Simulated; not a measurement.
# CeB2Co3, a composed functional: a self-consistent calculation at fixed positions

Program: an electronic-structure code (development build), plane waves with its own PAW datasets. The cell is a known structure type with other elements put in, at an estimated volume. It was generated, and needn't be a real material.

## Input

Lengths are in Å, energies in eV and positions fractional. Keys for the starting density, mixing and convergence are left out.

```yaml
crystal:
  lattice:
    - [2.597641, 4.499243, 0.0]
    - [-2.597641, 4.499243, 0.0]
    - [0.0, 0.0, 3.142568]
  atoms:
    - { symbol: Ce, position: [0.0, 0.0, 0.0], spin: -1.0 }
    - { symbol: B, position: [0.3333, 0.3334, 0.0], spin: 0.0 }
    - { symbol: B, position: [0.6666, 0.6667, 0.0], spin: 0.0 }
    - { symbol: Co, position: [0.5, 0.5, 0.5], spin: 3.0 }
    - { symbol: Co, position: [0.5, 0.0, 0.5], spin: -3.0 }
    - { symbol: Co, position: [0.0, 0.5, 0.5], spin: -3.0 }
kpoints:
  mp_grid: { grid: [4, 4, 6], shift: [0, 0, 0] }
magnetization:
  spin_polarized: true
scf:
  occupations: { method: fermi_dirac }
hamiltonian:
  pseudopotentials: { kind: paw }
  xc:
    exchange: hjs_pbesol
    correlation: pbesol
    exx: { coeff: 0.179, omega: 0.246 }
basis:
  ecutwfc: 420
```

## Result

- Free energy: -22107.5978 eV per cell, -3684.5996 eV per atom (its zero depends on the PAW datasets)
- Energy extrapolated to zero smearing: -22107.5562 eV per cell
- Valence electrons: 69
- k-points at the start of the run: 28
- Spin: collinear
- Total spin moment of the cell: about -1.7 μB

Electrons near each atom are the smooth valence density's integral over a sphere (radii in Å: Ce 1.40, B 1.15, Co 1.39). The spheres may overlap, only waves up to 11 Å⁻¹ are summed, and the values aren't ionic charges. The spin moments are the program's own, from other spheres that don't overlap.

| Atom | Electrons | Spin moment, μB |
|---|---|---|
| Ce 1 | 9.51 | -0.67 |
| B 2 | 2.79 | 0.03 |
| B 3 | 2.79 | 0.03 |
| Co 4 | 17.08 | 1.29 |
| Co 5 | 17.08 | -1.23 |
| Co 6 | 17.08 | -1.23 |

Long-wave Fourier components of the smooth valence density, as its integral over the cell times exp(-iG·r), in electrons:

| h k l | d, Å | Re | Im |
|---|---|---|---|
| 0 1 0 | 4.499 | -9.26 | 0.00 |
| 1 0 0 | 4.499 | -9.26 | 0.00 |
| 1 1 0 | 4.499 | -9.28 | 0.00 |
| 0 0 1 | 3.143 | -30.9 | 0.00 |
| 1 -1 0 | 2.598 | -6.27 | 0.00 |
| 2 1 0 | 2.598 | -6.30 | 0.00 |
| 1 2 0 | 2.598 | -6.30 | 0.00 |
| 0 1 1 | 2.576 | 13.8 | 0.00 |
| 0 1 -1 | 2.576 | 13.8 | 0.00 |
| 1 0 1 | 2.576 | 13.8 | 0.00 |
| 1 0 -1 | 2.576 | 13.8 | 0.00 |
| 1 1 1 | 2.576 | 13.9 | 0.00 |
| 1 1 -1 | 2.576 | 13.9 | 0.00 |
| 0 2 0 | 2.250 | 33.0 | 0.00 |

This state isn't known to be the ground state. An open f shell has many self-consistent states, and a run often ends in a higher one.
